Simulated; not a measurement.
# Fe6Al4Zr3, r2SCAN: a self-consistent calculation at fixed positions

Program: an electronic-structure code (development build), plane waves with its own PAW datasets. The cell is a known structure type with other elements put in, then strained and with its atoms displaced. It was generated, and needn't be a real material.

## Input

Lengths are in Å, energies in eV and positions fractional. Keys for the starting density, mixing and convergence are left out.

```yaml
crystal:
  lattice:
    - [1.752057, 3.017652, -0.002813]
    - [-1.745056, 3.013611, -0.015262]
    - [0.05892, -2.061769, 17.198269]
  atoms:
    - { symbol: Fe, position: [0.999864, 0.993337, 0.002025] }
    - { symbol: Al, position: [0.546234, 0.5334, 0.605916] }
    - { symbol: Fe, position: [0.399457, 0.37018, 0.163377] }
    - { symbol: Zr, position: [0.931993, 0.920022, 0.753677] }
    - { symbol: Fe, position: [0.210361, 0.230458, 0.65601] }
    - { symbol: Al, position: [0.454844, 0.444647, 0.339902] }
    - { symbol: Fe, position: [0.614511, 0.610566, 0.830429] }
    - { symbol: Fe, position: [0.484317, 0.511616, 0.493606] }
    - { symbol: Al, position: [0.081154, 0.073716, 0.218775] }
    - { symbol: Fe, position: [0.092414, 0.107458, 0.335942] }
    - { symbol: Al, position: [0.167441, 0.125284, 0.463651] }
    - { symbol: Zr, position: [0.300675, 0.302828, 0.913554] }
    - { symbol: Zr, position: [0.676773, 0.672972, 0.078277] }
kpoints:
  mp_grid: { grid: [6, 6, 1], shift: [0.0, 0.5, 0.5] }
magnetization:
  spin_polarized: false
scf:
  occupations: { method: fermi_dirac }
  lower_state_search: "off"
hamiltonian:
  pseudopotentials: { kind: paw }
  xc: r2scan
basis:
  ecutwfc: 500
```

## Result

- Free energy: -41643.8830 eV per cell, -3203.3756 eV per atom (its zero depends on the PAW datasets)
- Energy extrapolated to zero smearing: -41643.6468 eV per cell
- Valence electrons: 144
- k-points at the start of the run: 18
- Spin: not polarised

Electrons near each atom are the smooth valence density's integral over a sphere (radii in Å: Fe 1.40, Al 1.40, Zr 1.40). The spheres may overlap, only waves up to 11 Å⁻¹ are summed, and the values aren't ionic charges.

| Atom | Electrons |
|---|---|
| Fe 1 | 16.36 |
| Al 2 | 3.37 |
| Fe 3 | 16.35 |
| Zr 4 | 10.48 |
| Fe 5 | 16.19 |
| Al 6 | 3.58 |
| Fe 7 | 16.46 |
| Fe 8 | 16.49 |
| Al 9 | 3.12 |
| Fe 10 | 16.79 |
| Al 11 | 3.39 |
| Zr 12 | 10.48 |
| Zr 13 | 10.63 |

Long-wave Fourier components of the smooth valence density, as its integral over the cell times exp(-iG·r), in electrons:

| h k l | d, Å | Re | Im |
|---|---|---|---|
| 0 0 1 | 17.192 | 13.5 | 7.14 |
| 0 0 2 | 8.596 | 1.99 | 0.66 |
| 0 0 3 | 5.731 | -0.31 | -9.46 |
| 0 0 4 | 4.298 | -3.80 | -2.64 |
| 0 0 5 | 3.438 | -5.23 | 1.79 |
| 1 0 0 | 3.024 | -4.84 | -16.5 |
| 0 1 0 | 3.015 | -5.98 | -16.5 |
| 1 1 -1 | 3.011 | -6.53 | 17.8 |
| 1 0 -1 | 3.007 | 10.5 | 11.1 |
| 0 1 -1 | 3.005 | 14.0 | 11.4 |
| 1 1 0 | 2.993 | 15.6 | -11.8 |
| 1 0 1 | 2.950 | -2.09 | 10.9 |
| 1 1 -2 | 2.940 | -2.03 | -10.1 |
| 0 1 1 | 2.937 | -2.62 | 6.72 |

This state isn't known to be the ground state.
